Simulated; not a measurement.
# ITmO3Bi2, a composed functional +U: a self-consistent calculation at fixed positions

Program: an electronic-structure code (development build), plane waves with its own PAW datasets. The cell is a crystal's, with a point defect. It was generated, and needn't be a real material.

## Input

Lengths are in Å, energies in eV and positions fractional. Keys for the starting density, mixing and convergence are left out.

```yaml
crystal:
  lattice:
    - [3.801014, 0.011817, 0.004213]
    - [0.011817, 3.79719, 0.033589]
    - [0.010364, 0.082639, 9.317106]
  atoms:
    - { symbol: I, position: [0.041446, 0.001378, 0.507432] }
    - { symbol: Tm, position: [0.008084, 0.018027, 0.001878] }
    - { symbol: O, position: [0.492936, 0.063168, 0.845737] }
    - { symbol: O, position: [0.98866, 0.454714, 0.857971] }
    - { symbol: O, position: [0.038875, 0.531816, 0.159237] }
    - { symbol: Bi, position: [0.524379, 0.464758, 0.772529] }
    - { symbol: Bi, position: [0.465192, 0.477768, 0.28785] }
kpoints:
  mp_grid: { grid: [5, 5, 2], shift: [0.0, 0.5, 0.5] }
magnetization:
  spin_polarized: false
scf:
  occupations: { method: fermi_dirac, width: 0.0307 }
hamiltonian:
  pseudopotentials: { kind: paw }
  xc: { exchange: pbe, correlation: pbe }
  hubbard:
    projectors: all-electron-ortho-atomic
    sites:
      - { species: Tm, l: f, u_eff: 2.98 }
      - { species: O, l: p, u_eff: 2.12 }
basis:
  ecutwfc: 420
```

## Result

- Free energy: -46913.6975 eV per cell, -6701.9568 eV per atom (its zero depends on the PAW datasets)
- Energy extrapolated to zero smearing: -46913.6883 eV per cell
- Valence electrons: 88
- k-points at the start of the run: 25
- Spin: not polarised

Electrons near each atom are the smooth valence density's integral over a sphere (radii in Å: I 1.40, Tm 1.40, O 0.95, Bi 1.40). The spheres may overlap, only waves up to 11 Å⁻¹ are summed, and the values aren't ionic charges.

| Atom | Electrons |
|---|---|
| I 1 | 15.16 |
| Tm 2 | 21.03 |
| O 3 | 6.11 |
| O 4 | 5.93 |
| O 5 | 5.72 |
| Bi 6 | 14.00 |
| Bi 7 | 12.82 |

Eigenvalues of the Hubbard occupation matrices (for one spin):

- Tm 2 4f: 0.35 0.99 1.00 1.00 1.00 1.00 1.00
- O 3 2p: 0.80 0.87 0.90
- O 4 2p: 0.78 0.87 0.89
- O 5 2p: 0.77 0.85 0.88

Long-wave Fourier components of the smooth valence density, as its integral over the cell times exp(-iG·r), in electrons:

| h k l | d, Å | Re | Im |
|---|---|---|---|
| 0 0 1 | 9.316 | 14.6 | 5.18 |
| 0 0 2 | 4.658 | 6.67 | 11.8 |
| 1 0 0 | 3.801 | 15.3 | -5.72 |
| 0 1 0 | 3.797 | 5.58 | -7.87 |
| 0 1 1 | 3.538 | 7.65 | 1.04 |
| 1 0 1 | 3.522 | 5.79 | -2.00 |
| 1 0 -1 | 3.517 | 14.2 | 6.35 |
| 0 1 -1 | 3.494 | -0.56 | -7.58 |
| 0 0 3 | 3.105 | -5.44 | 2.11 |
| 0 1 2 | 2.969 | 45.6 | -2.01 |
| 1 0 2 | 2.948 | 37.3 | -13.1 |
| 1 0 -2 | 2.942 | 39.2 | 7.94 |
| 0 1 -2 | 2.918 | 35.8 | 4.16 |
| 1 1 0 | 2.695 | 25.1 | -0.24 |

This state isn't known to be the ground state.
